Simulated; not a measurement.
# DyC2Ni, PBE: a self-consistent calculation at fixed positions

Program: an electronic-structure code (development build), plane waves with its own PAW datasets. The cell is strained, with displaced atoms. It was generated, and needn't be a real material.

## Input

Lengths are in Å, energies in eV and positions fractional. Keys for the starting density, mixing and convergence are left out.

```yaml
crystal:
  lattice:
    - [-3.569681, 0.021633, -0.013283]
    - [0.024925, -2.284732, 3.02821]
    - [-0.002421, 2.262925, 3.01194]
  atoms:
    - { symbol: Dy, position: [0.998206, 0.997263, 0.997308] }
    - { symbol: C, position: [0.508472, 0.145038, 0.448528] }
    - { symbol: C, position: [0.498187, 0.447359, 0.15542] }
    - { symbol: Ni, position: [0.507447, 0.613434, 0.612352] }
kpoints:
  mp_grid: { grid: [5, 5, 5], shift: [0.5, 0.0, 0.0] }
magnetization:
  spin_polarized: false
scf:
  occupations: { method: fermi_dirac }
  lower_state_search: "off"
hamiltonian:
  pseudopotentials: { kind: paw }
  xc: pbe
basis:
  ecutwfc: 420
```

## Result

- Free energy: -16944.5620 eV per cell, -4236.1405 eV per atom (its zero depends on the PAW datasets)
- Energy extrapolated to zero smearing: -16944.1753 eV per cell
- Valence electrons: 46
- k-points at the start of the run: 63
- Spin: not polarised

Electrons near each atom are the smooth valence density's integral over a sphere (radii in Å: Dy 1.40, C 1.06, Ni 1.38). The spheres may overlap, only waves up to 11 Å⁻¹ are summed, and the values aren't ionic charges.

| Atom | Electrons |
|---|---|
| Dy 1 | 17.97 |
| C 2 | 4.25 |
| C 3 | 4.24 |
| Ni 4 | 18.37 |

Long-wave Fourier components of the smooth valence density, as the integral over the cell of the density times exp(-iG·r), in electrons:

| h k l | d, Å | Re | Im |
|---|---|---|---|
| 0 1 0 | 3.645 | 2.26 | 6.84 |
| 0 0 1 | 3.620 | 2.01 | 6.66 |
| 1 0 0 | 3.569 | -5.95 | 0.96 |
| 0 1 1 | 3.020 | 10.9 | -10.4 |
| 1 -1 0 | 2.568 | 21.6 | 5.60 |
| 1 0 1 | 2.548 | 21.0 | -6.12 |
| 1 0 -1 | 2.535 | 21.6 | 5.25 |
| 1 1 0 | 2.533 | 20.7 | -6.03 |
| 1 -1 -1 | 2.314 | 10.6 | -9.84 |
| 1 1 1 | 2.297 | 11.5 | 10.1 |
| 0 1 -1 | 2.274 | 20.5 | -0.12 |
| 1 -1 1 | 1.928 | -1.09 | 0.45 |
| 1 1 -1 | 1.907 | -1.26 | 0.64 |
| 0 2 1 | 1.846 | 13.8 | 9.35 |

This state isn't known to be the ground state. Spin polarisation was switched off, and a magnetic state may lie much lower.
